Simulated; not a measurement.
# S8Cr5Tl, PBE: a self-consistent calculation at fixed positions

Program: an electronic-structure code (development build), plane waves with its own PAW datasets. The cell is a known structure type with other elements put in, at an estimated volume. It was generated, and needn't be a real material.

## Input

Lengths are in Å, energies in eV and positions fractional. Keys for the starting density, mixing and convergence are left out.

```yaml
crystal:
  lattice:
    - [0.0, 3.42389, 0.0]
    - [8.906477, -1.711945, 0.0]
    - [2.161532, 0.0, -8.239274]
  atoms:
    - { symbol: S, position: [0.9262, 0.8524, 0.6613] }
    - { symbol: S, position: [0.0738, 0.1476, 0.3387] }
    - { symbol: Cr, position: [0.7954, 0.5908, 0.8336] }
    - { symbol: Cr, position: [0.2046, 0.4092, 0.1664] }
    - { symbol: S, position: [0.6681, 0.3362, 0.007] }
    - { symbol: S, position: [0.3319, 0.6638, 0.993] }
    - { symbol: Cr, position: [0.1571, 0.3142, 0.5181] }
    - { symbol: Cr, position: [0.8429, 0.6858, 0.4819] }
    - { symbol: S, position: [0.585, 0.17, 0.6789] }
    - { symbol: S, position: [0.415, 0.83, 0.3211] }
    - { symbol: S, position: [0.2604, 0.5208, 0.6575] }
    - { symbol: S, position: [0.7396, 0.4792, 0.3425] }
    - { symbol: Cr, position: [0.5, 0.0, 0.5] }
    - { symbol: Tl, position: [0.0, 0.0, 0.0] }
kpoints:
  mp_grid: { grid: [5, 2, 3], shift: [0.5, 0.5, 0.0] }
magnetization:
  spin_polarized: false
scf:
  occupations: { method: fermi_dirac }
  lower_state_search: "off"
hamiltonian:
  pseudopotentials: { kind: paw }
  xc: pbe
basis:
  ecutwfc: 420
```

## Result

- Free energy: -35555.4485 eV per cell, -2539.6749 eV per atom (its zero depends on the PAW datasets)
- Energy extrapolated to zero smearing: -35555.0946 eV per cell
- Valence electrons: 131
- k-points at the start of the run: 15
- Spin: not polarised

Electrons near each atom are the smooth valence density's integral over a sphere (radii in Å: S 1.32, Cr 1.40, Tl 1.40). The spheres may overlap, only waves up to 11 Å⁻¹ are summed, and the values aren't ionic charges.

| Atom | Electrons |
|---|---|
| S 1 | 5.44 |
| S 2 | 5.44 |
| Cr 3 | 13.49 |
| Cr 4 | 13.49 |
| S 5 | 5.35 |
| S 6 | 5.35 |
| Cr 7 | 13.48 |
| Cr 8 | 13.48 |
| S 9 | 5.36 |
| S 10 | 5.36 |
| S 11 | 5.43 |
| S 12 | 5.43 |
| Cr 13 | 13.56 |
| Tl 14 | 11.12 |

Long-wave Fourier components of the smooth valence density, as its integral over the cell times exp(-iG·r), in electrons:

| h k l | d, Å | Re | Im |
|---|---|---|---|
| 0 1 0 | 8.615 | -12.2 | 0.00 |
| 0 0 1 | 8.239 | -19.8 | 0.00 |
| 0 1 1 | 6.892 | -17.1 | 0.00 |
| 0 1 -1 | 5.318 | 1.83 | 0.00 |
| 0 2 0 | 4.308 | 11.6 | 0.00 |
| 0 2 1 | 4.290 | 30.5 | 0.00 |
| 0 1 2 | 4.149 | 1.14 | 0.00 |
| 0 0 2 | 4.120 | 26.9 | 0.00 |
| 0 2 -1 | 3.473 | -3.64 | 0.00 |
| 0 2 2 | 3.446 | 17.2 | 0.00 |
| 0 1 -2 | 3.396 | 27.3 | 0.00 |
| 1 0 0 | 3.358 | 11.0 | 0.00 |
| 1 -1 0 | 3.358 | 11.0 | 0.00 |
| 1 0 1 | 3.165 | -8.13 | 0.00 |

This state isn't known to be the ground state.
